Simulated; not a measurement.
# Si2LuPt2, PBEsol: a self-consistent calculation at fixed positions

Program: an electronic-structure code (development build), plane waves with its own PAW datasets. The cell is strained, with displaced atoms. It was generated, and needn't be a real material.

## Input

Lengths are in Å, energies in eV and positions fractional. Keys for the starting density, mixing and convergence are left out.

```yaml
crystal:
  lattice:
    - [0.03663, 4.078803, -0.032309]
    - [4.098996, 0.03663, 0.025311]
    - [2.0371, 2.096922, -5.137574]
  atoms:
    - { symbol: Si, position: [0.366525, 0.365148, 0.291374] }
    - { symbol: Si, position: [0.658855, 0.649684, 0.717776] }
    - { symbol: Lu, position: [0.015638, 0.999282, 0.987275] }
    - { symbol: Pt, position: [0.786681, 0.30529, 0.478654] }
    - { symbol: Pt, position: [0.250843, 0.798789, 0.494514] }
kpoints:
  mp_grid: { grid: [5, 5, 4], shift: [0.0, 0.0, 0.5] }
magnetization:
  spin_polarized: false
scf:
  occupations: { method: fermi_dirac }
  lower_state_search: "off"
hamiltonian:
  pseudopotentials: { kind: paw }
  xc: pbesol
basis:
  ecutwfc: 420
```

## Result

- Free energy: -40625.3971 eV per cell, -8125.0794 eV per atom (its zero depends on the PAW datasets)
- Energy extrapolated to zero smearing: -40625.3532 eV per cell
- Valence electrons: 69
- k-points at the start of the run: 50
- Spin: not polarised

Electrons near each atom are the smooth valence density's integral over a sphere (radii in Å: Si 1.40, Lu 1.40, Pt 1.40). The spheres may overlap, only waves up to 11 Å⁻¹ are summed, and the values aren't ionic charges.

| Atom | Electrons |
|---|---|
| Si 1 | 4.40 |
| Si 2 | 4.04 |
| Lu 3 | 22.74 |
| Pt 4 | 17.55 |
| Pt 5 | 17.54 |

Long-wave Fourier components of the smooth valence density, as its integral over the cell times exp(-iG·r), in electrons:

| h k l | d, Å | Re | Im |
|---|---|---|---|
| 0 0 1 | 5.133 | -9.61 | -0.78 |
| 0 1 0 | 3.822 | 16.5 | 0.39 |
| 1 0 1 | 3.811 | 15.4 | -0.05 |
| 0 1 1 | 3.790 | 16.2 | 2.01 |
| 1 0 0 | 3.770 | 19.9 | -2.06 |
| 1 1 1 | 2.917 | -0.98 | 6.99 |
| 1 -1 0 | 2.865 | -1.91 | -6.15 |
| 0 1 -1 | 2.643 | 18.3 | -1.72 |
| 1 0 2 | 2.642 | 17.3 | 0.81 |
| 0 1 2 | 2.611 | 18.1 | 2.22 |
| 1 0 -1 | 2.601 | 13.6 | -2.21 |
| 0 0 2 | 2.567 | 32.1 | 5.63 |
| 1 1 2 | 2.539 | 32.5 | -3.94 |
| 1 1 0 | 2.534 | 31.1 | -9.17 |

This state isn't known to be the ground state.
